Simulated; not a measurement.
# Nb2MnBa3O9, a composed functional: a self-consistent calculation at fixed positions

Program: an electronic-structure code (development build), plane waves with its own PAW datasets. The cell is strained, with displaced atoms. It was generated, and needn't be a real material.

## Input

Lengths are in Å, energies in eV and positions fractional. Keys for the starting density, mixing and convergence are left out.

```yaml
crystal:
  lattice:
    - [2.941714, 5.18577, 0.055473]
    - [-2.918973, 5.172646, -0.008304]
    - [0.078383, 0.033471, 7.367681]
  atoms:
    - { symbol: Nb, position: [0.332116, 0.330354, 0.167597] }
    - { symbol: Nb, position: [0.668717, 0.666949, 0.827895] }
    - { symbol: Mn, position: [0.990053, 0.00628, 0.494889] }
    - { symbol: Ba, position: [0.994682, 0.009582, 0.998847] }
    - { symbol: Ba, position: [0.341988, 0.332212, 0.668449] }
    - { symbol: Ba, position: [0.670872, 0.667235, 0.333465] }
    - { symbol: O, position: [0.496973, 0.501289, 0.001532] }
    - { symbol: O, position: [0.005989, 0.493061, 0.993678] }
    - { symbol: O, position: [0.494518, 0.001481, 0.995323] }
    - { symbol: O, position: [0.166424, 0.180599, 0.324184] }
    - { symbol: O, position: [0.654781, 0.163992, 0.313676] }
    - { symbol: O, position: [0.175543, 0.652635, 0.31964] }
    - { symbol: O, position: [0.350131, 0.819223, 0.67839] }
    - { symbol: O, position: [0.823444, 0.830855, 0.681343] }
    - { symbol: O, position: [0.816011, 0.352262, 0.685946] }
kpoints:
  mp_grid: { grid: [4, 4, 3], shift: [0.0, 0.0, 0.5] }
magnetization:
  spin_polarized: false
scf:
  occupations: { method: gaussian, width: 0.0237 }
  lower_state_search: "off"
hamiltonian:
  pseudopotentials: { kind: paw }
  xc: { exchange: { b88: 0.83, slater: 0.17 }, correlation: lda }
basis:
  ecutwfc: 420
```

## Result

- Free energy: -36238.5334 eV per cell, -2415.9022 eV per atom (its zero depends on the PAW datasets)
- Energy extrapolated to zero smearing: -36238.5293 eV per cell
- Valence electrons: 125
- k-points at the start of the run: 26
- Spin: not polarised

Electrons near each atom are the smooth valence density's integral over a sphere (radii in Å: Nb 1.40, Mn 1.40, Ba 1.40, O 0.95). The spheres may overlap, only waves up to 11 Å⁻¹ are summed, and the values aren't ionic charges.

| Atom | Electrons |
|---|---|
| Nb 1 | 11.73 |
| Nb 2 | 11.85 |
| Mn 3 | 14.12 |
| Ba 4 | 7.38 |
| Ba 5 | 7.37 |
| Ba 6 | 7.36 |
| O 7 | 5.71 |
| O 8 | 5.71 |
| O 9 | 5.74 |
| O 10 | 5.68 |
| O 11 | 5.68 |
| O 12 | 5.68 |
| O 13 | 5.67 |
| O 14 | 5.69 |
| O 15 | 5.72 |

Long-wave Fourier components of the smooth valence density, as its integral over the cell times exp(-iG·r), in electrons:

| h k l | d, Å | Re | Im |
|---|---|---|---|
| 0 0 1 | 7.366 | -0.05 | 0.21 |
| 1 1 0 | 5.179 | 1.29 | 0.48 |
| 1 0 0 | 5.109 | 1.08 | 1.17 |
| 0 1 0 | 5.091 | 1.44 | -1.04 |
| 1 1 1 | 4.255 | -0.83 | -0.40 |
| 1 0 1 | 4.245 | -29.2 | -2.18 |
| 1 1 -1 | 4.219 | -29.2 | -0.28 |
| 0 1 -1 | 4.216 | -0.59 | 0.20 |
| 0 1 1 | 4.160 | -29.2 | -1.49 |
| 1 0 -1 | 4.154 | -0.32 | 0.07 |
| 0 0 2 | 3.683 | -1.79 | 1.35 |
| 1 0 2 | 3.021 | 4.62 | 1.16 |
| 1 1 2 | 3.014 | 20.9 | -0.75 |
| 0 1 -2 | 3.004 | 20.6 | -1.55 |

This state isn't known to be the ground state.
